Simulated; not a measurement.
# Na5ReO6, a composed functional: a self-consistent calculation at fixed positions

Program: an electronic-structure code (development build), plane waves with its own PAW datasets. The cell is strained, with displaced atoms. It was generated, and needn't be a real material.

## Input

Lengths are in Å, energies in eV and positions fractional. Keys for the starting density, mixing and convergence are left out.

```yaml
crystal:
  lattice:
    - [2.727565, 4.153564, 0.033796]
    - [2.883964, -4.255443, -0.01089]
    - [1.962425, -0.062801, -5.46264]
  atoms:
    - { symbol: Na, position: [0.682526, 0.338696, 0.994032] }
    - { symbol: Na, position: [0.328698, 0.68629, 0.991129] }
    - { symbol: Na, position: [0.843339, 0.181223, 0.501298] }
    - { symbol: Na, position: [0.183538, 0.816238, 0.497845] }
    - { symbol: Na, position: [0.459762, 0.479879, 0.524606] }
    - { symbol: Re, position: [0.970295, 0.000975, 0.003586] }
    - { symbol: O, position: [0.657226, 0.907417, 0.227676] }
    - { symbol: O, position: [0.052745, 0.327392, 0.79284] }
    - { symbol: O, position: [0.312069, 0.073606, 0.800972] }
    - { symbol: O, position: [0.965114, 0.670226, 0.20166] }
    - { symbol: O, position: [0.803106, 0.77639, 0.796802] }
    - { symbol: O, position: [0.208164, 0.206204, 0.198284] }
kpoints:
  mp_grid: { grid: [4, 4, 4], shift: [0.0, 0.0, 0.0] }
magnetization:
  spin_polarized: false
scf:
  occupations: { method: fermi_dirac }
  lower_state_search: "off"
hamiltonian:
  pseudopotentials: { kind: paw }
  xc: { exchange: { rpw86: 0.28, b88: 0.72 }, correlation: pbesol }
basis:
  ecutwfc: 420
```

## Result

- Free energy: -21820.0828 eV per cell, -1818.3402 eV per atom (its zero depends on the PAW datasets)
- Energy extrapolated to zero smearing: -21820.0828 eV per cell
- Valence electrons: 96
- k-points at the start of the run: 36
- Spin: not polarised

Electrons near each atom are the smooth valence density's integral over a sphere (radii in Å: Na 1.40, Re 1.40, O 0.95). The spheres may overlap, only waves up to 11 Å⁻¹ are summed, and the values aren't ionic charges.

| Atom | Electrons |
|---|---|
| Na 1 | 8.95 |
| Na 2 | 9.00 |
| Na 3 | 8.53 |
| Na 4 | 8.53 |
| Na 5 | 8.63 |
| Re 6 | 16.31 |
| O 7 | 5.96 |
| O 8 | 5.97 |
| O 9 | 5.94 |
| O 10 | 5.84 |
| O 11 | 5.78 |
| O 12 | 5.76 |

Long-wave Fourier components of the smooth valence density, as the integral over the cell of the density times exp(-iG·r), in electrons:

| h k l | d, Å | Re | Im |
|---|---|---|---|
| 0 0 1 | 5.470 | 13.4 | 1.51 |
| 0 1 0 | 4.539 | 9.16 | 0.23 |
| 1 0 0 | 4.414 | 12.3 | -1.55 |
| 1 -1 0 | 4.202 | 8.49 | 2.43 |
| 0 1 1 | 4.138 | 10.2 | -0.92 |
| 1 0 1 | 4.012 | 8.29 | 2.77 |
| 1 -1 -1 | 3.349 | 3.53 | -2.94 |
| 1 -1 1 | 3.316 | 4.92 | -0.15 |
| 0 1 -1 | 3.079 | 0.30 | 2.69 |
| 1 0 -1 | 3.052 | 2.21 | 3.34 |
| 1 1 1 | 2.770 | 1.67 | -0.39 |
| 0 0 2 | 2.735 | 17.1 | -0.08 |
| 0 1 2 | 2.720 | -3.88 | 1.19 |
| 1 0 2 | 2.675 | -4.01 | 0.13 |

This state isn't known to be the ground state.
